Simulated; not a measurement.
# SmO6MoBa2, r2SCAN: a self-consistent calculation at fixed positions

Program: an electronic-structure code (development build), plane waves with its own PAW datasets. The cell is a slab in vacuum. It was generated, and needn't be a real material.

## Input

Lengths are in Å, energies in eV and positions fractional. Keys for the starting density, mixing and convergence are left out.

```yaml
crystal:
  lattice:
    - [5.972899, 0.0, 0.0]
    - [2.997745, -5.111281, 0.0]
    - [0.0, 0.0, 13.560193]
  atoms:
    - { symbol: Sm, position: [0.378961, 0.363915, 0.158883] }
    - { symbol: O, position: [0.202315, 0.736028, 0.03924] }
    - { symbol: O, position: [0.539993, 0.0207, 0.239884] }
    - { symbol: Mo, position: [0.700809, 0.724615, 0.325635] }
    - { symbol: Ba, position: [0.700211, 0.708867, 0.044588] }
    - { symbol: Ba, position: [0.022437, 0.053252, 0.237223] }
    - { symbol: O, position: [0.188301, 0.190319, 0.038029] }
    - { symbol: O, position: [0.998349, 0.564953, 0.243639] }
    - { symbol: O, position: [0.549012, 0.556672, 0.230233] }
    - { symbol: O, position: [0.725755, 0.189898, 0.043399] }
kpoints:
  mp_grid: { grid: [4, 4, 1], shift: [0.0, 0.0, 0.0] }
magnetization:
  spin_polarized: false
scf:
  occupations: { method: fermi_dirac }
  lower_state_search: standard
hamiltonian:
  pseudopotentials: { kind: paw }
  xc: r2scan
basis:
  ecutwfc: 500
```

## Result

- Free energy: -28560.4533 eV per cell, -2856.0453 eV per atom (its zero depends on the PAW datasets)
- Energy extrapolated to zero smearing: -28560.2488 eV per cell
- Valence electrons: 86
- k-points at the start of the run: 10
- Spin: not polarised

Electrons near each atom are the smooth valence density's integral over a sphere (radii in Å: Sm 1.40, O 0.95, Mo 1.40, Ba 1.40). The spheres may overlap, only waves up to 11 Å⁻¹ are summed, and the values aren't ionic charges.

| Atom | Electrons |
|---|---|
| Sm 1 | 13.95 |
| O 2 | 5.37 |
| O 3 | 5.76 |
| Mo 4 | 12.90 |
| Ba 5 | 7.29 |
| Ba 6 | 7.32 |
| O 7 | 5.38 |
| O 8 | 5.70 |
| O 9 | 5.67 |
| O 10 | 5.42 |

Long-wave Fourier components of the smooth valence density, as its integral over the cell times exp(-iG·r), in electrons:

| h k l | d, Å | Re | Im |
|---|---|---|---|
| 0 0 1 | 13.560 | 30.8 | -58.9 |
| 0 0 2 | 6.780 | -15.5 | -19.2 |
| 1 1 0 | 5.162 | -9.89 | 2.95 |
| 1 0 0 | 5.152 | -10.2 | 5.25 |
| 0 1 0 | 5.111 | -6.65 | 4.10 |
| 1 1 1 | 4.824 | 8.59 | 15.2 |
| 1 1 -1 | 4.824 | 2.11 | -3.14 |
| 1 0 1 | 4.816 | 2.51 | 0.90 |
| 1 0 -1 | 4.816 | -7.40 | -17.3 |
| 0 1 1 | 4.783 | 2.07 | -1.93 |
| 0 1 -1 | 4.783 | -4.99 | -15.3 |
| 0 0 3 | 4.520 | 9.34 | 5.79 |
| 1 1 2 | 4.107 | 19.0 | -9.86 |
| 1 1 -2 | 4.107 | -4.57 | 5.91 |

This state isn't known to be the ground state.
